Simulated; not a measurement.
# Li2GeTeO6, PBEsol: a self-consistent calculation at fixed positions

Program: an electronic-structure code (development build), plane waves with its own PAW datasets. The cell matches entry 7710433 of the Crystallography Open Database, at 1.028 times its volume per atom.

## Input

Lengths are in Å, energies in eV and positions fractional. Keys for the starting density, mixing and convergence are left out.

```yaml
crystal:
  lattice:
    - [2.520806, 4.366162, 0.0]
    - [-2.520806, 4.366162, 0.0]
    - [0.0, -2.910774, 4.821955]
  atoms:
    - { symbol: Li, position: [0.30167, 0.30167, 0.90501] }
    - { symbol: Li, position: [0.03233, 0.03233, 0.09699] }
    - { symbol: Ge, position: [0.50701, 0.50701, 0.52103] }
    - { symbol: Te, position: [0.82695, 0.82695, 0.48085] }
    - { symbol: O, position: [0.873, 0.617, 0.725] }
    - { symbol: O, position: [0.235, 0.873, 0.725] }
    - { symbol: O, position: [0.617, 0.235, 0.725] }
    - { symbol: O, position: [0.103, 0.455, 0.275] }
    - { symbol: O, position: [0.717, 0.103, 0.275] }
    - { symbol: O, position: [0.455, 0.717, 0.275] }
kpoints:
  mp_grid: { grid: [4, 4, 4], shift: [0.0, 0.0, 0.5] }
magnetization:
  spin_polarized: false
scf:
  occupations: { method: gaussian, width: 0.0216 }
  lower_state_search: "off"
hamiltonian:
  pseudopotentials: { kind: paw }
  xc: pbesol
basis:
  ecutwfc: 420
```

## Result

- Free energy: -14927.3750 eV per cell, -1492.7375 eV per atom (its zero depends on the PAW datasets)
- Energy extrapolated to zero smearing: -14927.3750 eV per cell
- Valence electrons: 72
- k-points at the start of the run: 12
- Spin: not polarised

Electrons near each atom are the smooth valence density's integral over a sphere (radii in Å: Li 1.40, Ge 1.40, Te 1.40, O 0.95). The spheres may overlap, only waves up to 11 Å⁻¹ are summed, and the values aren't ionic charges.

| Atom | Electrons |
|---|---|
| Li 1 | 2.99 |
| Li 2 | 3.06 |
| Ge 3 | 14.32 |
| Te 4 | 15.31 |
| O 5 | 5.74 |
| O 6 | 5.74 |
| O 7 | 5.74 |
| O 8 | 5.75 |
| O 9 | 5.75 |
| O 10 | 5.75 |

Long-wave Fourier components of the smooth valence density, as its integral over the cell times exp(-iG·r), in electrons:

| h k l | d, Å | Re | Im |
|---|---|---|---|
| 0 0 1 | 4.822 | -24.9 | 0.05 |
| 1 1 -1 | 4.180 | -5.89 | -10.6 |
| 0 1 0 | 4.180 | -5.89 | 10.6 |
| 1 0 0 | 4.180 | -5.89 | 10.6 |
| 0 1 -1 | 3.738 | 6.35 | -10.7 |
| 1 1 0 | 3.738 | 6.35 | 10.7 |
| 1 0 -1 | 3.738 | 6.35 | -10.7 |
| 1 1 -2 | 2.785 | 6.60 | 11.2 |
| 0 1 1 | 2.785 | 6.60 | -11.2 |
| 1 0 1 | 2.785 | 6.60 | -11.2 |
| 1 2 -1 | 2.521 | 8.56 | 0.08 |
| 1 -1 0 | 2.521 | 8.56 | 0.08 |
| 2 1 -1 | 2.521 | 8.56 | -0.08 |
| 1 1 1 | 2.412 | -3.22 | -3.90 |

This state isn't known to be the ground state.
